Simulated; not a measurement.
# La6S8, PBE: a self-consistent calculation at fixed positions

Program: an electronic-structure code (development build), plane waves with its own PAW datasets. The cell matches entry 1539322 of the Crystallography Open Database, at 0.976 times its volume per atom.

## Input

Lengths are in Å, energies in eV and positions fractional. Keys for the starting density, mixing and convergence are left out.

```yaml
crystal:
  lattice:
    - [-4.314572, 4.314572, 4.314572]
    - [4.314572, -4.314572, 4.314572]
    - [4.314572, 4.314572, -4.314572]
  atoms:
    - { symbol: La, position: [0.25, 0.625, 0.375] }
    - { symbol: La, position: [0.375, 0.25, 0.625] }
    - { symbol: La, position: [0.75, 0.875, 0.125] }
    - { symbol: La, position: [0.125, 0.75, 0.875] }
    - { symbol: La, position: [0.625, 0.375, 0.25] }
    - { symbol: La, position: [0.875, 0.125, 0.75] }
    - { symbol: S, position: [0.15, 0.15, 0.15] }
    - { symbol: S, position: [0.85, 0.5, 0.0] }
    - { symbol: S, position: [0.5, 0.0, 0.35] }
    - { symbol: S, position: [0.0, 0.85, 0.5] }
    - { symbol: S, position: [0.35, 0.5, 0.0] }
    - { symbol: S, position: [0.65, 0.65, 0.65] }
    - { symbol: S, position: [0.0, 0.35, 0.5] }
    - { symbol: S, position: [0.5, 0.0, 0.85] }
kpoints:
  mp_grid: { grid: [3, 3, 3], shift: [0.5, 0.5, 0.5] }
magnetization:
  spin_polarized: false
scf:
  occupations: { method: fermi_dirac }
  lower_state_search: "off"
hamiltonian:
  pseudopotentials: { kind: paw }
  xc: pbe
basis:
  ecutwfc: 420
```

## Result

- Free energy: -44747.5114 eV per cell, -3196.2508 eV per atom (its zero depends on the PAW datasets)
- Energy extrapolated to zero smearing: -44747.3423 eV per cell
- Valence electrons: 114
- k-points at the start of the run: 4
- Spin: not polarised

Electrons near each atom are the smooth valence density's integral over a sphere (radii in Å: La 1.40, S 1.32). The spheres may overlap, only waves up to 11 Å⁻¹ are summed, and the values aren't ionic charges.

| Atom | Electrons |
|---|---|
| La 1 | 8.22 |
| La 2 | 8.22 |
| La 3 | 8.22 |
| La 4 | 8.22 |
| La 5 | 8.22 |
| La 6 | 8.22 |
| S 7 | 5.42 |
| S 8 | 5.42 |
| S 9 | 5.42 |
| S 10 | 5.42 |
| S 11 | 5.42 |
| S 12 | 5.42 |
| S 13 | 5.42 |
| S 14 | 5.42 |

Long-wave Fourier components of the smooth valence density, as its integral over the cell times exp(-iG·r), in electrons:

| h k l | d, Å | Re | Im |
|---|---|---|---|
| 0 2 -1 | 3.523 | -1.35 | 7.96 |
| 1 1 0 | 3.523 | 1.35 | 7.96 |
| 1 1 -2 | 3.523 | -1.35 | -7.96 |
| 2 0 -1 | 3.523 | 1.35 | -7.96 |
| 0 1 1 | 3.523 | 1.35 | 7.96 |
| 0 1 -2 | 3.523 | 1.35 | 7.96 |
| 1 0 1 | 3.523 | 1.35 | 7.96 |
| 1 0 -2 | 3.523 | -1.35 | -7.96 |
| 1 -2 0 | 3.523 | 1.35 | 7.96 |
| 1 -2 1 | 3.523 | -1.35 | -7.96 |
| 2 -1 0 | 3.523 | -1.35 | 7.96 |
| 2 -1 -1 | 3.523 | -1.35 | 7.96 |
| 0 0 2 | 3.051 | -0.55 | 0.00 |
| 0 2 0 | 3.051 | -0.55 | 0.00 |

This state isn't known to be the ground state.
